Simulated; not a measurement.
# NaZrSe2, RPBE with spin-orbit coupling: a self-consistent calculation at fixed positions

Program: an electronic-structure code (development build), plane waves with its own PAW datasets. The cell is a known structure type with other elements put in, at an estimated volume. It was generated, and needn't be a real material.

## Input

Lengths are in Å, energies in eV and positions fractional. Keys for the starting density, mixing and convergence are left out.

```yaml
crystal:
  lattice:
    - [1.902596, 3.295387, 0.0]
    - [-1.902596, 3.295387, 0.0]
    - [0.0, -2.196925, 6.877415]
  atoms:
    - { symbol: Na, position: [0.5, 0.5, 0.5] }
    - { symbol: Zr, position: [0.0, 0.0, 0.0] }
    - { symbol: Se, position: [0.2655, 0.2655, 0.7965] }
    - { symbol: Se, position: [0.7345, 0.7345, 0.2035] }
kpoints:
  mp_grid: { grid: [6, 6, 3], shift: [0.5, 0.5, 0.5] }
magnetization:
  noncollinear: true
  spin_orbit: true
scf:
  occupations: { method: fermi_dirac, width: 0.0414 }
hamiltonian:
  pseudopotentials: { kind: paw_fr }
  xc: rpbe
basis:
  ecutwfc: 420
```

## Result

- Free energy: -16635.6932 eV per cell, -4158.9233 eV per atom (its zero depends on the PAW datasets)
- Energy extrapolated to zero smearing: -16635.6870 eV per cell
- Valence electrons: 53
- k-points at the start of the run: 33
- Spin: spinor wavefunctions, with every site's spin moment under 0.01 μB

Electrons near each atom are the smooth valence density's integral over a sphere (radii in Å: Na 1.40, Zr 1.40, Se 1.40). The spheres may overlap, only waves up to 11 Å⁻¹ are summed, and the values aren't ionic charges.

| Atom | Electrons |
|---|---|
| Na 1 | 8.25 |
| Zr 2 | 10.25 |
| Se 3 | 15.35 |
| Se 4 | 15.35 |

Long-wave Fourier components of the smooth valence density, as the integral over the cell of the density times exp(-iG·r), in electrons:

| h k l | d, Å | Re | Im |
|---|---|---|---|
| 0 0 1 | 6.877 | 10.5 | 0.00 |
| 0 0 2 | 3.439 | -6.07 | 0.00 |
| 0 1 0 | 3.254 | -2.61 | 0.00 |
| 1 0 0 | 3.254 | -2.61 | 0.00 |
| 1 1 -1 | 3.254 | -2.61 | 0.00 |
| 0 1 -1 | 3.139 | -9.11 | 0.00 |
| 1 0 -1 | 3.139 | -9.11 | 0.00 |
| 1 1 0 | 3.139 | -9.12 | 0.00 |
| 0 1 1 | 2.777 | 31.0 | 0.00 |
| 1 0 1 | 2.777 | 31.0 | 0.00 |
| 1 1 -2 | 2.777 | 31.0 | 0.00 |
| 0 1 -2 | 2.575 | -10.5 | 0.00 |
| 1 0 -2 | 2.575 | -10.5 | 0.00 |
| 1 1 1 | 2.575 | -10.5 | 0.00 |

This state isn't known to be the ground state.
